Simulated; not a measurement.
# O9C3Nd2Na2, PBE: a self-consistent calculation at fixed positions

Program: an electronic-structure code (development build), plane waves with its own PAW datasets. The cell is a known structure type with other elements put in, then strained and with its atoms displaced. It was generated, and needn't be a real material.

## Input

Lengths are in Å, energies in eV and positions fractional. Keys for the starting density, mixing and convergence are left out.

```yaml
crystal:
  lattice:
    - [-4.829474, 0.019483, -0.060728]
    - [0.06521, -5.654319, 3.765216]
    - [0.021839, 5.590794, 3.666565]
  atoms:
    - { symbol: O, position: [0.498605, 0.877203, 0.273938] }
    - { symbol: O, position: [0.503151, 0.280419, 0.884397] }
    - { symbol: O, position: [0.285849, 0.867896, 0.555873] }
    - { symbol: O, position: [0.720651, 0.554056, 0.87657] }
    - { symbol: O, position: [0.711578, 0.874934, 0.564006] }
    - { symbol: O, position: [0.285204, 0.562678, 0.869812] }
    - { symbol: C, position: [0.479675, 0.87819, 0.456276] }
    - { symbol: C, position: [0.494385, 0.472418, 0.865672] }
    - { symbol: O, position: [0.98996, 0.036789, 0.045487] }
    - { symbol: O, position: [0.000289, 0.210483, 0.412226] }
    - { symbol: O, position: [0.997644, 0.422317, 0.211144] }
    - { symbol: C, position: [0.007681, 0.225318, 0.236502] }
    - { symbol: Nd, position: [0.016002, 0.210332, 0.773313] }
    - { symbol: Nd, position: [0.011368, 0.786785, 0.219222] }
    - { symbol: Na, position: [0.494355, 0.926818, 0.922845] }
    - { symbol: Na, position: [0.999138, 0.61577, 0.61735] }
kpoints:
  mp_grid: { grid: [4, 3, 3], shift: [0.0, 0.0, 0.5] }
magnetization:
  spin_polarized: false
scf:
  occupations: { method: fermi_dirac }
  lower_state_search: "off"
hamiltonian:
  pseudopotentials: { kind: paw }
  xc: pbe
basis:
  ecutwfc: 420
```

## Result

- Free energy: -23497.0149 eV per cell, -1468.5634 eV per atom (its zero depends on the PAW datasets)
- Energy extrapolated to zero smearing: -23496.3694 eV per cell
- Valence electrons: 112
- k-points at the start of the run: 19
- Spin: not polarised

Electrons near each atom are the smooth valence density's integral over a sphere (radii in Å: O 0.95, C 1.06, Nd 1.40, Na 1.40). The spheres may overlap, only waves up to 11 Å⁻¹ are summed, and the values aren't ionic charges.

| Atom | Electrons |
|---|---|
| O 1 | 6.09 |
| O 2 | 5.89 |
| O 3 | 6.20 |
| O 4 | 6.13 |
| O 5 | 5.94 |
| O 6 | 6.16 |
| C 7 | 6.68 |
| C 8 | 6.57 |
| O 9 | 5.84 |
| O 10 | 6.06 |
| O 11 | 5.78 |
| C 12 | 5.50 |
| Nd 13 | 11.63 |
| Nd 14 | 11.69 |
| Na 15 | 8.30 |
| Na 16 | 8.40 |

Long-wave Fourier components of the smooth valence density, as its integral over the cell times exp(-iG·r), in electrons:

| h k l | d, Å | Re | Im |
|---|---|---|---|
| 0 1 0 | 6.248 | 8.38 | 8.60 |
| 0 0 1 | 6.150 | 7.05 | 7.93 |
| 0 1 -1 | 5.622 | -15.0 | 0.84 |
| 1 0 0 | 4.828 | 17.9 | -2.00 |
| 1 -1 0 | 3.867 | -8.00 | 11.0 |
| 1 0 -1 | 3.827 | -8.61 | 12.3 |
| 1 1 0 | 3.776 | -7.02 | -12.0 |
| 1 0 1 | 3.769 | -8.45 | -11.4 |
| 0 1 1 | 3.715 | 1.29 | -17.6 |
| 1 -1 1 | 3.677 | 8.44 | 0.39 |
| 1 1 -1 | 3.649 | 8.78 | 1.96 |
| 0 2 -1 | 3.369 | -2.74 | -9.97 |
| 0 1 -2 | 3.323 | -2.78 | 10.2 |
| 0 2 0 | 3.124 | -2.62 | 9.65 |

This state isn't known to be the ground state.
